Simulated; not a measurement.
# Mg3Ti3Sm3, PBE +U: a self-consistent calculation at fixed positions

Program: an electronic-structure code (development build), plane waves with its own PAW datasets. The cell is a known structure type with other elements put in, at an estimated volume. It was generated, and needn't be a real material.

## Input

Lengths are in Å, energies in eV and positions fractional. Keys for the starting density, mixing and convergence are left out.

```yaml
crystal:
  lattice:
    - [3.57751412, 6.1964331, 0.0]
    - [-3.57751412, 6.1964331, 0.0]
    - [0.0, 0.0, 4.34093726]
  atoms:
    - { symbol: Mg, position: [0.2444, 0.7556, 0.5] }
    - { symbol: Mg, position: [0.7556, 0.0, 0.5] }
    - { symbol: Mg, position: [0.0, 0.2444, 0.5] }
    - { symbol: Ti, position: [0.0, 0.0, 0.0], spin: 1.0 }
    - { symbol: Ti, position: [0.3333, 0.3334, 0.5], spin: 1.0 }
    - { symbol: Ti, position: [0.6667, 0.6666, 0.5], spin: 1.0 }
    - { symbol: Sm, position: [0.57582, 0.42418, 0.0], spin: 5.0 }
    - { symbol: Sm, position: [0.42418, 0.0, 0.0], spin: 5.0 }
    - { symbol: Sm, position: [0.0, 0.57582, 0.0], spin: 5.0 }
kpoints:
  mp_grid: { grid: [3, 3, 4], shift: [0.0, 0.0, 0.0] }
magnetization:
  spin_polarized: true
scf:
  occupations: { method: fermi_dirac, width: 0.0224 }
hamiltonian:
  pseudopotentials: { kind: paw }
  xc: pbe
  hubbard:
    projectors: all-electron-ortho-atomic
    sites: [{ species: Sm, l: f, u_eff: 4.55 }]
basis:
  ecutwfc: 420
```

## Result

- Free energy: -37996.3903 eV per cell, -4221.8211 eV per atom (its zero depends on the PAW datasets)
- Energy extrapolated to zero smearing: -37996.3843 eV per cell
- Valence electrons: 114
- k-points at the start of the run: 19 (the crystal's symmetry wasn't imposed)
- Spin: collinear
- Total spin moment of the cell: about 21.3 μB

Electrons near each atom are the smooth valence density's integral over a sphere (radii in Å: Mg 1.40, Ti 1.40, Sm 1.40). The spheres may overlap, only waves up to 11 Å⁻¹ are summed, and the values aren't ionic charges. The spin moments are the program's own, from other spheres that don't overlap.

| Atom | Electrons | Spin moment, μB |
|---|---|---|
| Mg 1 | 9.25 | 0.01 |
| Mg 2 | 9.24 | 0.01 |
| Mg 3 | 9.25 | 0.01 |
| Ti 4 | 10.86 | -0.61 |
| Ti 5 | 10.89 | 1.18 |
| Ti 6 | 10.89 | 1.18 |
| Sm 7 | 13.99 | 5.85 |
| Sm 8 | 13.99 | 5.85 |
| Sm 9 | 13.99 | 5.85 |

Long-wave Fourier components of the smooth valence density, as its integral over the cell times exp(-iG·r), in electrons:

| h k l | d, Å | Re | Im |
|---|---|---|---|
| 0 1 0 | 6.196 | -0.89 | 0.00 |
| 1 0 0 | 6.196 | -0.88 | 0.00 |
| 1 1 0 | 6.196 | -0.88 | 0.00 |
| 0 0 1 | 4.341 | 0.88 | 0.00 |
| 1 -1 0 | 3.578 | 5.37 | -2.81 |
| 1 2 0 | 3.578 | 5.37 | -2.81 |
| 2 1 0 | 3.578 | 5.37 | 2.81 |
| 0 1 1 | 3.555 | 0.34 | 0.00 |
| 0 1 -1 | 3.555 | 0.34 | 0.00 |
| 1 0 1 | 3.555 | 0.33 | 0.00 |
| 1 0 -1 | 3.555 | 0.33 | 0.00 |
| 1 1 1 | 3.555 | 0.33 | 0.00 |
| 1 1 -1 | 3.555 | 0.33 | 0.00 |
| 0 2 0 | 3.098 | 12.5 | 0.00 |

This state isn't known to be the ground state. An open f shell has many self-consistent states, and a run often ends in a higher one.
